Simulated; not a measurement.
# Ca2Al2F10, PBE: a self-consistent calculation at fixed positions

Program: an electronic-structure code (development build), plane waves with its own PAW datasets. The cell is a slab in vacuum. It was generated, and needn't be a real material.

## Input

Lengths are in Å, energies in eV and positions fractional. Keys for the starting density, mixing and convergence are left out.

```yaml
crystal:
  lattice:
    - [7.140108, 0.0, 0.0]
    - [-4.265283, 8.202254, 0.0]
    - [0.0, 0.0, 11.871017]
  atoms:
    - { symbol: Ca, position: [0.903182, 0.862026, 0.162059] }
    - { symbol: Ca, position: [0.376599, 0.836837, 0.220355] }
    - { symbol: Al, position: [0.63556, 0.332512, 0.190508] }
    - { symbol: Al, position: [0.113643, 0.331677, 0.189999] }
    - { symbol: F, position: [0.403599, 0.364875, 0.233512] }
    - { symbol: F, position: [0.86702, 0.323663, 0.164028] }
    - { symbol: F, position: [0.181432, 0.861455, 0.059098] }
    - { symbol: F, position: [0.579051, 0.864433, 0.064562] }
    - { symbol: F, position: [0.589778, 0.357981, 0.038409] }
    - { symbol: F, position: [0.159428, 0.346641, 0.014022] }
    - { symbol: F, position: [0.530466, 0.120928, 0.21185] }
    - { symbol: F, position: [0.277075, 0.592955, 0.193742] }
    - { symbol: F, position: [0.75084, 0.558221, 0.187487] }
    - { symbol: F, position: [0.039388, 0.130053, 0.177419] }
kpoints:
  mp_grid: { grid: [3, 3, 1], shift: [0.5, 0.5, 0.0] }
magnetization:
  spin_polarized: false
scf:
  occupations: { method: fermi_dirac }
  lower_state_search: "off"
hamiltonian:
  pseudopotentials: { kind: paw }
  xc: pbe
basis:
  ecutwfc: 420
```

## Result

- Free energy: -12804.6617 eV per cell, -914.6187 eV per atom (its zero depends on the PAW datasets)
- Energy extrapolated to zero smearing: -12804.6498 eV per cell
- Valence electrons: 96
- k-points at the start of the run: 5
- Spin: not polarised

Electrons near each atom are the smooth valence density's integral over a sphere (radii in Å: Ca 1.40, Al 1.40, F 0.96). The spheres may overlap, only waves up to 11 Å⁻¹ are summed, and the values aren't ionic charges.

| Atom | Electrons |
|---|---|
| Ca 1 | 8.33 |
| Ca 2 | 8.54 |
| Al 3 | 4.03 |
| Al 4 | 3.28 |
| F 5 | 6.73 |
| F 6 | 6.82 |
| F 7 | 6.62 |
| F 8 | 6.61 |
| F 9 | 6.68 |
| F 10 | 6.60 |
| F 11 | 6.75 |
| F 12 | 6.69 |
| F 13 | 6.71 |
| F 14 | 6.78 |

Long-wave Fourier components of the smooth valence density, as the integral over the cell of the density times exp(-iG·r), in electrons:

| h k l | d, Å | Re | Im |
|---|---|---|---|
| 0 0 1 | 11.871 | 50.1 | -67.5 |
| 0 1 0 | 8.202 | -1.51 | -5.05 |
| 0 1 1 | 6.748 | -1.86 | -2.20 |
| 0 1 -1 | 6.748 | 1.75 | -2.58 |
| 1 -1 0 | 6.738 | -1.55 | -0.03 |
| 1 0 0 | 6.335 | -6.76 | -5.20 |
| 0 0 2 | 5.936 | -20.3 | -51.1 |
| 1 -1 1 | 5.860 | -0.72 | 2.87 |
| 1 -1 -1 | 5.860 | 1.04 | -1.61 |
| 1 0 1 | 5.589 | -1.65 | 4.06 |
| 1 0 -1 | 5.589 | 2.09 | -7.27 |
| 0 1 2 | 4.809 | 2.71 | -2.63 |
| 0 1 -2 | 4.809 | -0.87 | 3.04 |
| 1 -2 0 | 4.524 | -4.21 | 8.08 |

This state isn't known to be the ground state.
